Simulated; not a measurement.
# CFH2, revPBE0: a self-consistent calculation at fixed positions

Program: an electronic-structure code (development build), plane waves with its own PAW datasets. The system is an isolated atom, molecule or cluster in a periodic box.

## Input

Lengths are in Å, energies in eV and positions fractional. Keys for the starting density, mixing and convergence are left out.

```yaml
crystal:
  lattice:
    - [10.263437, 0.0, 0.0]
    - [0.0, 10.43613, 0.0]
    - [0.0, 0.0, 10.342032]
  atoms:
    - { symbol: C, position: [0.553433342, 0.490031499, 0.484492076], spin: 1.0 }
    - { symbol: F, position: [0.432660833, 0.433860822, 0.471885717] }
    - { symbol: H, position: [0.567339167, 0.520799555, 0.580456611] }
    - { symbol: H, position: [0.555731104, 0.566139178, 0.419543389] }
kpoints:
  mp_grid: { grid: [1, 1, 1], shift: [0, 0, 0] }
magnetization:
  spin_polarized: true
scf:
  occupations: { method: gaussian, width: 0.0124 }
hamiltonian:
  pseudopotentials: { kind: paw }
  xc: revpbe0
basis:
  ecutwfc: 420
```

## Result

- Free energy: -1090.8209 eV per cell, -272.7052 eV per atom (its zero depends on the PAW datasets)
- Valence electrons: 13
- k-points at the start of the run: 1
- Spin: collinear
- Total spin moment of the cell: about 1.0 μB

Electrons near each atom are the smooth valence density's integral over a sphere (radii in Å: C 1.06, F 0.96, H 0.66). The spheres may overlap, only waves up to 11 Å⁻¹ are summed, and the values aren't ionic charges. The spin moments are the program's own, from other spheres that don't overlap.

| Atom | Electrons | Spin moment, μB |
|---|---|---|
| C 1 | 4.54 | 0.16 |
| F 2 | 6.83 | 0.08 |
| H 3 | 0.93 | 0.01 |
| H 4 | 0.95 | 0.00 |

Long-wave Fourier components of the smooth valence density, as its integral over the cell times exp(-iG·r), in electrons:

| h k l | d, Å | Re | Im |
|---|---|---|---|
| 0 1 0 | 10.436 | -11.9 | -2.61 |
| 0 0 1 | 10.342 | -12.2 | -1.61 |
| 1 0 0 | 10.263 | -11.6 | -0.93 |
| 0 1 1 | 7.346 | 10.8 | 3.97 |
| 0 1 -1 | 7.346 | 11.6 | 1.12 |
| 1 1 0 | 7.318 | 9.37 | 3.04 |
| 1 -1 0 | 7.318 | 11.8 | -1.57 |
| 1 0 1 | 7.285 | 10.5 | 2.42 |
| 1 0 -1 | 7.285 | 11.3 | -0.45 |
| 1 1 1 | 5.973 | -8.09 | -4.09 |
| 1 1 -1 | 5.973 | -9.51 | -1.98 |
| 1 -1 1 | 5.973 | -11.1 | -0.03 |
| 1 -1 -1 | 5.973 | -11.1 | 2.96 |
| 0 2 0 | 5.218 | 8.96 | 4.42 |

This state isn't known to be the ground state.
